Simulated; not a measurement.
# P7Sb8, r2SCAN: a self-consistent calculation at fixed positions

Program: an electronic-structure code (development build), plane waves with its own PAW datasets. The cell is a crystal's, with a point defect. It was generated, and needn't be a real material.

## Input

Lengths are in Å, energies in eV and positions fractional. Keys for the starting density, mixing and convergence are left out.

```yaml
crystal:
  lattice:
    - [5.822548, 1.062394, 3.488812]
    - [-3.964772, 4.504494, 3.545669]
    - [-0.066744, -4.664313, 7.222609]
  atoms:
    - { symbol: P, position: [0.001471, 0.99146, 3.5e-05] }
    - { symbol: P, position: [0.00921, 0.006982, 0.490777] }
    - { symbol: P, position: [0.002598, 0.492112, 0.250166] }
    - { symbol: P, position: [0.507544, 0.750398, 0.881356] }
    - { symbol: P, position: [0.504563, 0.749613, 0.378049] }
    - { symbol: P, position: [0.508393, 0.253475, 0.625809] }
    - { symbol: P, position: [0.504192, 0.241308, 0.123247] }
    - { symbol: Sb, position: [0.245662, 0.373116, 0.93887] }
    - { symbol: Sb, position: [0.253456, 0.382308, 0.427636] }
    - { symbol: Sb, position: [0.250798, 0.871426, 0.183177] }
    - { symbol: Sb, position: [0.255102, 0.876373, 0.685403] }
    - { symbol: Sb, position: [0.755925, 0.126737, 0.297994] }
    - { symbol: Sb, position: [0.76128, 0.121852, 0.804767] }
    - { symbol: Sb, position: [0.749952, 0.62733, 0.560149] }
    - { symbol: Sb, position: [0.746037, 0.627982, 0.059349] }
kpoints:
  mp_grid: { grid: [3, 3, 3], shift: [0.5, 0.0, 0.0] }
magnetization:
  spin_polarized: false
scf:
  occupations: { method: cold, width: 0.0289 }
hamiltonian:
  pseudopotentials: { kind: paw }
  xc: r2scan
total_charge: -2
basis:
  ecutwfc: 500
```

## Result

- Free energy: -57285.0834 eV per cell, -3819.0056 eV per atom (its zero depends on the PAW datasets)
- Energy extrapolated to zero smearing: -57285.0834 eV per cell
- Valence electrons: 157
- k-points at the start of the run: 14
- Spin: not polarised

Electrons near each atom are the smooth valence density's integral over a sphere (radii in Å: P 1.39, Sb 1.40). The spheres may overlap, only waves up to 11 Å⁻¹ are summed, and the values aren't ionic charges.

| Atom | Electrons |
|---|---|
| P 1 | 4.37 |
| P 2 | 4.32 |
| P 3 | 4.37 |
| P 4 | 4.35 |
| P 5 | 4.34 |
| P 6 | 4.30 |
| P 7 | 4.33 |
| Sb 8 | 12.97 |
| Sb 9 | 12.99 |
| Sb 10 | 13.01 |
| Sb 11 | 12.97 |
| Sb 12 | 13.01 |
| Sb 13 | 12.98 |
| Sb 14 | 12.98 |
| Sb 15 | 13.00 |

Long-wave Fourier components of the smooth valence density, as its integral over the cell times exp(-iG·r), in electrons:

| h k l | d, Å | Re | Im |
|---|---|---|---|
| 0 0 1 | 8.028 | 1.25 | -5.50 |
| 0 1 0 | 6.856 | 4.18 | 0.67 |
| 1 0 0 | 6.386 | -3.27 | 0.24 |
| 1 0 1 | 6.157 | -0.32 | -3.51 |
| 0 1 1 | 5.589 | 0.22 | 4.15 |
| 1 -1 0 | 5.101 | 4.10 | 2.20 |
| 0 1 -1 | 4.905 | 1.40 | -4.46 |
| 1 -1 1 | 4.710 | 0.91 | 3.97 |
| 1 1 1 | 4.462 | 0.70 | 2.88 |
| 1 1 0 | 4.338 | 3.68 | -0.97 |
| 1 0 -1 | 4.316 | 1.12 | 2.92 |
| 1 0 2 | 4.107 | 3.69 | 0.27 |
| 0 0 2 | 4.014 | 1.48 | -1.27 |
| 1 -1 -1 | 3.989 | -0.45 | -2.18 |

This state isn't known to be the ground state.
